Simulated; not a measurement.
# TmCu5, r2SCAN: a self-consistent calculation at fixed positions

Program: an electronic-structure code (development build), plane waves with its own PAW datasets. The cell is strained, with displaced atoms. It was generated, and needn't be a real material.

## Input

Lengths are in Å, energies in eV and positions fractional. Keys for the starting density, mixing and convergence are left out.

```yaml
crystal:
  lattice:
    - [0.04672, 3.307048, 3.298371]
    - [3.392199, 0.03853, 3.306561]
    - [3.354705, 3.277744, 0.076023]
  atoms:
    - { symbol: Tm, position: [0.004936, 0.036062, 0.988186] }
    - { symbol: Cu, position: [0.6242, 0.592689, 0.660235] }
    - { symbol: Cu, position: [0.091455, 0.627592, 0.663709] }
    - { symbol: Cu, position: [0.610218, 0.602156, 0.163132] }
    - { symbol: Cu, position: [0.619848, 0.117104, 0.616302] }
    - { symbol: Cu, position: [0.232106, 0.290683, 0.241295] }
kpoints:
  mp_grid: { grid: [5, 5, 5], shift: [0.5, 0.5, 0.0] }
magnetization:
  spin_polarized: false
scf:
  occupations: { method: fermi_dirac }
  lower_state_search: standard
hamiltonian:
  pseudopotentials: { kind: paw }
  xc: r2scan
basis:
  ecutwfc: 500
```

## Result

- Free energy: -46077.4287 eV per cell, -7679.5714 eV per atom (its zero depends on the PAW datasets)
- Energy extrapolated to zero smearing: -46077.2670 eV per cell
- Valence electrons: 118
- k-points at the start of the run: 63
- Spin: not polarised

Electrons near each atom are the smooth valence density's integral over a sphere (radii in Å: Tm 1.40, Cu 1.40). The spheres may overlap, only waves up to 11 Å⁻¹ are summed, and the values aren't ionic charges.

| Atom | Electrons |
|---|---|
| Tm 1 | 21.27 |
| Cu 2 | 19.17 |
| Cu 3 | 19.23 |
| Cu 4 | 19.29 |
| Cu 5 | 19.27 |
| Cu 6 | 18.72 |

Long-wave Fourier components of the smooth valence density, as the integral over the cell of the density times exp(-iG·r), in electrons:

| h k l | d, Å | Re | Im |
|---|---|---|---|
| 1 1 1 | 3.867 | -2.42 | -11.0 |
| 0 1 0 | 3.806 | -12.1 | -0.37 |
| 1 0 0 | 3.796 | -2.30 | 7.25 |
| 0 0 1 | 3.749 | -1.78 | 9.51 |
| 0 1 1 | 3.349 | -2.78 | 0.87 |
| 1 0 1 | 3.273 | 2.36 | -1.57 |
| 1 1 0 | 3.263 | 3.50 | -1.65 |
| 1 2 1 | 2.368 | 24.7 | -13.5 |
| 1 1 2 | 2.344 | 25.9 | 2.90 |
| 1 -1 0 | 2.338 | 25.0 | 1.37 |
| 2 1 1 | 2.335 | 25.6 | -1.19 |
| 1 0 -1 | 2.308 | 27.4 | -7.75 |
| 0 1 -1 | 2.287 | 23.9 | -4.33 |
| 1 2 2 | 2.030 | 27.5 | -27.9 |

This state isn't known to be the ground state. Spin polarisation was switched off, and a magnetic state may lie much lower.
